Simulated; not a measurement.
# TmC, r2SCAN: a self-consistent calculation at fixed positions

Program: an electronic-structure code (development build), plane waves with its own PAW datasets. The cell is a known structure type with other elements put in, then strained and with its atoms displaced. It was generated, and needn't be a real material.

## Input

Lengths are in Å, energies in eV and positions fractional. Keys for the starting density, mixing and convergence are left out.

```yaml
crystal:
  lattice:
    - [-0.001945, 2.545347, 2.5454]
    - [2.543371, 0.000184, 2.543271]
    - [2.544901, 2.544748, -0.001346]
  atoms:
    - { symbol: Tm, position: [0.592065, 0.447977, 0.439218] }
    - { symbol: C, position: [0.960644, 0.98304, 0.073363] }
kpoints:
  mp_grid: { grid: [6, 6, 6], shift: [0.5, 0.0, 0.5] }
magnetization:
  spin_polarized: false
scf:
  occupations: { method: fermi_dirac }
  lower_state_search: standard
hamiltonian:
  pseudopotentials: { kind: paw }
  xc: r2scan
basis:
  ecutwfc: 500
```

## Result

- Free energy: -13172.8485 eV per cell, -6586.4243 eV per atom (its zero depends on the PAW datasets)
- Energy extrapolated to zero smearing: -13172.7224 eV per cell
- Valence electrons: 27
- k-points at the start of the run: 108
- Spin: not polarised

Electrons near each atom are the smooth valence density's integral over a sphere (radii in Å: Tm 1.40, C 1.06). The spheres may overlap, only waves up to 11 Å⁻¹ are summed, and the values aren't ionic charges.

| Atom | Electrons |
|---|---|
| Tm 1 | 21.01 |
| C 2 | 3.60 |

Long-wave Fourier components of the smooth valence density, as its integral over the cell times exp(-iG·r), in electrons:

| h k l | d, Å | Re | Im |
|---|---|---|---|
| 1 0 0 | 2.941 | -10.7 | 9.12 |
| 0 0 1 | 2.940 | -12.3 | -6.89 |
| 1 1 1 | 2.938 | -13.1 | -2.28 |
| 0 1 0 | 2.937 | -12.4 | -4.75 |
| 0 1 1 | 2.545 | 12.5 | 8.43 |
| 1 1 0 | 2.545 | 15.5 | -2.81 |
| 1 0 1 | 2.545 | 15.7 | -3.17 |
| 1 0 -1 | 1.801 | 6.53 | -7.89 |
| 2 1 1 | 1.800 | 10.1 | -4.34 |
| 1 -1 0 | 1.800 | 7.16 | -7.96 |
| 1 1 2 | 1.800 | 9.65 | 4.59 |
| 0 1 -1 | 1.799 | 11.0 | -0.12 |
| 1 2 1 | 1.798 | 10.0 | 4.53 |
| 1 -1 -1 | 1.535 | -2.03 | 8.37 |

This state isn't known to be the ground state.
